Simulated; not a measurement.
# SOs2Si2, BLYP: a self-consistent calculation at fixed positions

Program: an electronic-structure code (development build), plane waves with its own PAW datasets. The cell is a known structure type with other elements put in, then strained and with its atoms displaced. It was generated, and needn't be a real material.

## Input

Lengths are in Å, energies in eV and positions fractional. Keys for the starting density, mixing and convergence are left out.

```yaml
crystal:
  lattice:
    - [-0.093727, 3.953238, -0.153501]
    - [3.904064, -0.093727, 0.122225]
    - [1.761959, 2.109612, -4.659753]
  atoms:
    - { symbol: S, position: [0.004239, 0.015358, 0.984067] }
    - { symbol: Os, position: [0.697451, 0.216888, 0.504529] }
    - { symbol: Os, position: [0.299738, 0.726048, 0.473846] }
    - { symbol: Si, position: [0.367467, 0.357426, 0.270835] }
    - { symbol: Si, position: [0.639842, 0.600247, 0.781215] }
kpoints:
  mp_grid: { grid: [5, 5, 4], shift: [0.0, 0.0, 0.0] }
magnetization:
  spin_polarized: false
scf:
  occupations: { method: tetrahedron }
  lower_state_search: "off"
hamiltonian:
  pseudopotentials: { kind: paw }
  xc: blyp
basis:
  ecutwfc: 420
```

## Result

- Free energy: -24999.3132 eV per cell, -4999.8626 eV per atom (its zero depends on the PAW datasets)
- Valence electrons: 46
- k-points at the start of the run: 51
- Spin: not polarised

Electrons near each atom are the smooth valence density's integral over a sphere (radii in Å: S 1.32, Os 1.40, Si 1.40). The spheres may overlap, only waves up to 11 Å⁻¹ are summed, and the values aren't ionic charges.

| Atom | Electrons |
|---|---|
| S 1 | 5.17 |
| Os 2 | 15.51 |
| Os 3 | 15.60 |
| Si 4 | 5.29 |
| Si 5 | 4.12 |

Long-wave Fourier components of the smooth valence density, as its integral over the cell times exp(-iG·r), in electrons:

| h k l | d, Å | Re | Im |
|---|---|---|---|
| 0 0 1 | 4.627 | -20.4 | -1.34 |
| 1 0 1 | 3.729 | 5.59 | 1.20 |
| 0 1 0 | 3.669 | 1.44 | -0.56 |
| 1 0 0 | 3.532 | -5.59 | -0.14 |
| 0 1 1 | 3.517 | 2.37 | 0.48 |
| 1 -1 0 | 2.834 | -12.0 | 2.66 |
| 1 1 1 | 2.711 | -11.5 | -4.23 |
| 1 -1 1 | 2.529 | 16.5 | -1.30 |
| 1 0 2 | 2.523 | 0.66 | -0.24 |
| 0 1 -1 | 2.491 | 0.73 | -0.40 |
| 0 1 2 | 2.351 | 0.12 | -0.66 |
| 1 1 2 | 2.350 | 14.1 | 4.33 |
| 1 0 -1 | 2.345 | 7.74 | -0.49 |
| 1 1 0 | 2.329 | 13.8 | 2.25 |

This state isn't known to be the ground state.
